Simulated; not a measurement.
# YbIn5Co, r2SCAN: a self-consistent calculation at fixed positions

Program: an electronic-structure code (development build), plane waves with its own PAW datasets. The cell is strained, with displaced atoms. It was generated, and needn't be a real material.

## Input

Lengths are in Å, energies in eV and positions fractional. Keys for the starting density, mixing and convergence are left out.

```yaml
crystal:
  lattice:
    - [4.61182, 0.158924, 0.035989]
    - [0.158924, 4.42943, 0.133231]
    - [0.058676, 0.217219, 7.690614]
  atoms:
    - { symbol: Yb, position: [0.01232, 0.974743, 0.004846] }
    - { symbol: In, position: [0.447457, 0.50875, 0.996388] }
    - { symbol: In, position: [0.493504, 0.989874, 0.301521] }
    - { symbol: In, position: [0.99734, 0.484795, 0.31204] }
    - { symbol: In, position: [0.521341, 0.011112, 0.678593] }
    - { symbol: In, position: [0.973097, 0.471179, 0.706004] }
    - { symbol: Co, position: [0.022791, 0.037319, 0.52247] }
kpoints:
  mp_grid: { grid: [4, 4, 3], shift: [0.5, 0.5, 0.0] }
magnetization:
  spin_polarized: true
scf:
  occupations: { method: fermi_dirac, width: 0.1035 }
hamiltonian:
  pseudopotentials: { kind: paw }
  xc: r2scan
basis:
  ecutwfc: 500
```

## Result

- Free energy: -46997.6854 eV per cell, -6713.9551 eV per atom (its zero depends on the PAW datasets)
- Energy extrapolated to zero smearing: -46997.6039 eV per cell
- Valence electrons: 106
- k-points at the start of the run: 24
- Spin: collinear, with every site's spin moment under 0.01 μB

Electrons near each atom are the smooth valence density's integral over a sphere (radii in Å: Yb 1.40, In 1.40, Co 1.39). The spheres may overlap, only waves up to 11 Å⁻¹ are summed, and the values aren't ionic charges.

| Atom | Electrons |
|---|---|
| Yb 1 | 22.11 |
| In 2 | 11.53 |
| In 3 | 11.49 |
| In 4 | 11.54 |
| In 5 | 11.56 |
| In 6 | 11.59 |
| Co 7 | 16.75 |

Long-wave Fourier components of the smooth valence density, as its integral over the cell times exp(-iG·r), in electrons:

| h k l | d, Å | Re | Im |
|---|---|---|---|
| 0 0 1 | 7.680 | 1.52 | 1.75 |
| 1 0 0 | 4.603 | 25.1 | -4.17 |
| 0 1 0 | 4.416 | 24.1 | -2.55 |
| 1 0 1 | 3.970 | -5.59 | -1.41 |
| 0 1 1 | 3.927 | -2.88 | 8.20 |
| 1 0 -1 | 3.927 | -0.58 | -5.29 |
| 0 0 2 | 3.840 | 14.1 | -4.68 |
| 0 1 -1 | 3.736 | -7.62 | 7.01 |
| 1 1 0 | 3.304 | 5.42 | -4.21 |
| 1 1 1 | 3.094 | 23.2 | 10.8 |
| 1 -1 0 | 3.081 | 5.09 | 1.58 |
| 0 1 2 | 2.984 | 19.7 | -5.75 |
| 1 1 -1 | 2.979 | 21.9 | 6.73 |
| 1 0 2 | 2.967 | 21.1 | -9.11 |

This state isn't known to be the ground state.
